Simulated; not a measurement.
# IrO6Ba2Sr, PBE: a self-consistent calculation at fixed positions

Program: an electronic-structure code (development build), plane waves with its own PAW datasets. The cell is disordered. It was generated, and needn't be a real material.

## Input

Lengths are in Å, energies in eV and positions fractional. Keys for the starting density, mixing and convergence are left out.

```yaml
crystal:
  lattice:
    - [5.539199, 1.036276, -0.539105]
    - [0.28656, 5.760832, 0.451924]
    - [-0.773944, 1.47808, 5.303712]
  atoms:
    - { symbol: Ir, position: [0.839128, 0.167481, 0.011251] }
    - { symbol: O, position: [0.749456, 0.0352, 0.383387] }
    - { symbol: O, position: [0.75168, 0.843795, 0.790802] }
    - { symbol: O, position: [0.006569, 0.886934, 0.679001] }
    - { symbol: O, position: [0.14308, 0.060783, 0.358056] }
    - { symbol: O, position: [0.660375, 0.255408, 0.51577] }
    - { symbol: O, position: [0.455035, 0.560783, 0.190716] }
    - { symbol: Ba, position: [0.33688, 0.072043, 0.876647] }
    - { symbol: Ba, position: [0.921462, 0.572181, 0.298869] }
    - { symbol: Sr, position: [0.46174, 0.632889, 0.607358] }
kpoints:
  mp_grid: { grid: [4, 4, 4], shift: [0.0, 0.0, 0.0] }
magnetization:
  spin_polarized: false
scf:
  occupations: { method: fermi_dirac }
  lower_state_search: "off"
hamiltonian:
  pseudopotentials: { kind: paw }
  xc: pbe
basis:
  ecutwfc: 420
```

## Result

- Free energy: -30772.0345 eV per cell, -3077.2035 eV per atom (its zero depends on the PAW datasets)
- Energy extrapolated to zero smearing: -30771.9187 eV per cell
- Valence electrons: 83
- k-points at the start of the run: 36
- Spin: not polarised

Electrons near each atom are the smooth valence density's integral over a sphere (radii in Å: Ir 1.40, O 0.95, Ba 1.40, Sr 1.40). The spheres may overlap, only waves up to 11 Å⁻¹ are summed, and the values aren't ionic charges.

| Atom | Electrons |
|---|---|
| Ir 1 | 15.84 |
| O 2 | 5.42 |
| O 3 | 5.51 |
| O 4 | 5.39 |
| O 5 | 5.52 |
| O 6 | 5.41 |
| O 7 | 5.48 |
| Ba 8 | 7.48 |
| Ba 9 | 7.45 |
| Sr 10 | 8.20 |

Long-wave Fourier components of the smooth valence density, as its integral over the cell times exp(-iG·r), in electrons:

| h k l | d, Å | Re | Im |
|---|---|---|---|
| 1 0 0 | 5.306 | 3.34 | 17.1 |
| 0 1 0 | 5.198 | 14.2 | -5.28 |
| 0 0 1 | 5.042 | -0.61 | -0.58 |
| 0 1 1 | 4.626 | -0.78 | -0.98 |
| 1 1 0 | 4.452 | 20.1 | 0.45 |
| 1 0 -1 | 4.291 | 3.78 | 7.90 |
| 1 1 1 | 3.520 | -3.04 | -5.95 |
| 1 -1 -1 | 3.454 | -5.95 | 3.60 |
| 1 -1 0 | 3.251 | 4.82 | 8.31 |
| 1 0 1 | 3.238 | 3.68 | 0.75 |
| 1 1 -1 | 3.180 | 3.10 | -0.21 |
| 0 1 -1 | 3.072 | 9.05 | -12.8 |
| 0 2 1 | 2.793 | -15.6 | -14.2 |
| 2 1 0 | 2.722 | -14.3 | 7.46 |

This state isn't known to be the ground state.
